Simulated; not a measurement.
# Rb2Gd2Zn2Te6, PBE: a self-consistent calculation at fixed positions

Program: an electronic-structure code (development build), plane waves with its own PAW datasets. The cell is a known structure type with other elements put in, then strained and with its atoms displaced. It was generated, and needn't be a real material.

## Input

Lengths are in Å, energies in eV and positions fractional. Keys for the starting density, mixing and convergence are left out.

```yaml
crystal:
  lattice:
    - [4.173429, -0.078582, -0.029331]
    - [2.23543, -8.142661, 0.037324]
    - [0.077703, 0.072777, -11.550644]
  atoms:
    - { symbol: Rb, position: [0.730226, 0.529969, 0.742191] }
    - { symbol: Rb, position: [0.279049, 0.481179, 0.243567] }
    - { symbol: Gd, position: [0.958016, 0.99018, 0.993738] }
    - { symbol: Gd, position: [0.008647, 0.976681, 0.487427] }
    - { symbol: Zn, position: [0.471802, 0.075254, 0.778341] }
    - { symbol: Zn, position: [0.541717, 0.920474, 0.251699] }
    - { symbol: Te, position: [0.345774, 0.260905, 0.948708] }
    - { symbol: Te, position: [0.576251, 0.761277, 0.438575] }
    - { symbol: Te, position: [0.583543, 0.765156, 0.065384] }
    - { symbol: Te, position: [0.388945, 0.262023, 0.555956] }
    - { symbol: Te, position: [0.06464, 0.882263, 0.749295] }
    - { symbol: Te, position: [0.939533, 0.11387, 0.246501] }
kpoints:
  mp_grid: { grid: [5, 3, 2], shift: [0.0, 0.5, 0.0] }
magnetization:
  spin_polarized: false
scf:
  occupations: { method: fermi_dirac }
  lower_state_search: "off"
hamiltonian:
  pseudopotentials: { kind: paw }
  xc: pbe
basis:
  ecutwfc: 420
```

## Result

- Free energy: -73713.6420 eV per cell, -6142.8035 eV per atom (its zero depends on the PAW datasets)
- Energy extrapolated to zero smearing: -73712.7790 eV per cell
- Valence electrons: 174
- k-points at the start of the run: 16
- Spin: not polarised

Electrons near each atom are the smooth valence density's integral over a sphere (radii in Å: Rb 1.40, Gd 1.40, Zn 1.40, Te 1.40). The spheres may overlap, only waves up to 11 Å⁻¹ are summed, and the values aren't ionic charges.

| Atom | Electrons |
|---|---|
| Rb 1 | 7.47 |
| Rb 2 | 7.45 |
| Gd 3 | 15.96 |
| Gd 4 | 15.98 |
| Zn 5 | 11.34 |
| Zn 6 | 11.49 |
| Te 7 | 14.24 |
| Te 8 | 14.37 |
| Te 9 | 14.31 |
| Te 10 | 14.10 |
| Te 11 | 14.29 |
| Te 12 | 14.29 |

Long-wave Fourier components of the smooth valence density, as its integral over the cell times exp(-iG·r), in electrons:

| h k l | d, Å | Re | Im |
|---|---|---|---|
| 0 0 1 | 11.549 | 2.16 | -2.61 |
| 0 1 0 | 8.099 | 59.4 | 4.37 |
| 0 1 -1 | 6.672 | -7.15 | -0.45 |
| 0 1 1 | 6.590 | 12.0 | -5.24 |
| 0 0 2 | 5.774 | 8.75 | 4.44 |
| 0 1 -2 | 4.731 | 2.95 | -7.49 |
| 0 1 2 | 4.673 | 4.32 | 6.61 |
| 1 1 0 | 4.076 | -0.19 | 3.15 |
| 0 2 0 | 4.049 | 3.09 | 12.2 |
| 1 0 0 | 4.003 | -9.55 | -2.65 |
| 1 1 1 | 3.856 | -19.1 | 1.14 |
| 0 0 3 | 3.850 | -4.65 | -2.14 |
| 0 2 -1 | 3.837 | 4.70 | -3.72 |
| 1 1 -1 | 3.831 | 9.84 | 3.44 |

This state isn't known to be the ground state.
